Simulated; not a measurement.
# Be2Ni2, PBE: a self-consistent calculation at fixed positions

Program: an electronic-structure code (development build), plane waves with its own PAW datasets. The cell is a known structure type with other elements put in, at an estimated volume, with no exact symmetry. It was generated, and needn't be a real material.

## Input

Lengths are in Å, energies in eV and positions fractional. Keys for the starting density, mixing and convergence are left out.

```yaml
crystal:
  lattice:
    - [2.637729, 0.02993, 0.025307]
    - [0.05986, 5.388598, 0.037276]
    - [0.025307, 0.018638, 2.655211]
  atoms:
    - { symbol: Be, position: [0.001902, 0.017165, 0.083088] }
    - { symbol: Ni, position: [0.413789, 0.2220645, 0.464262], spin: 1.39, spin_axis: [0.0, 0.0, 1.0] }
    - { symbol: Be, position: [0.001902, 0.517165, 0.083088] }
    - { symbol: Ni, position: [0.413789, 0.7220645, 0.464262], spin: 1.39, spin_axis: [0.86603, 0.0, 0.5] }
kpoints:
  mp_grid: { grid: [7, 4, 7], shift: [0.5, 0.0, 0.0] }
magnetization:
  noncollinear: true
  spin_orbit: false
scf:
  occupations: { method: fermi_dirac }
hamiltonian:
  pseudopotentials: { kind: paw }
  xc: pbe
basis:
  ecutwfc: 420
```

## Result

The moments were held by a constraint that the input above leaves out: spin_locking {"lock_directions": true}.

- Free energy: -11865.5168 eV per cell, -2966.3792 eV per atom (its zero depends on the PAW datasets)
- Energy extrapolated to zero smearing: -11865.4909 eV per cell
- Valence electrons: 40
- k-points at the start of the run: 99
- Spin: spinor wavefunctions, with every site's spin moment under 0.01 μB

Electrons near each atom are the smooth valence density's integral over a sphere (radii in Å: Be 1.31, Ni 1.38). The spheres may overlap, only waves up to 11 Å⁻¹ are summed, and the values aren't ionic charges.

| Atom | Electrons |
|---|---|
| Be 1 | 2.72 |
| Ni 2 | 18.14 |
| Be 3 | 2.72 |
| Ni 4 | 18.14 |

Long-wave Fourier components of the smooth valence density, as its integral over the cell times exp(-iG·r), in electrons:

| h k l | d, Å | Re | Im |
|---|---|---|---|
| 0 2 0 | 2.694 | -23.3 | -9.15 |
| 0 0 1 | 2.655 | -24.2 | -6.24 |
| 1 0 0 | 2.637 | -20.9 | -13.2 |
| 1 2 0 | 1.906 | 12.5 | 15.5 |
| 0 2 1 | 1.904 | 16.7 | 10.8 |
| 1 0 1 | 1.889 | 14.2 | 13.7 |
| 0 2 -1 | 1.878 | 19.6 | 2.51 |
| 1 -2 0 | 1.864 | 19.2 | 3.71 |
| 1 0 -1 | 1.853 | 18.5 | 6.10 |
| 1 2 1 | 1.565 | -7.38 | -14.7 |
| 1 2 -1 | 1.531 | -12.7 | -9.96 |
| 1 -2 1 | 1.528 | -14.8 | -6.41 |
| 1 -2 -1 | 1.522 | -16.0 | 0.45 |
| 0 4 0 | 1.347 | 10.2 | 8.74 |
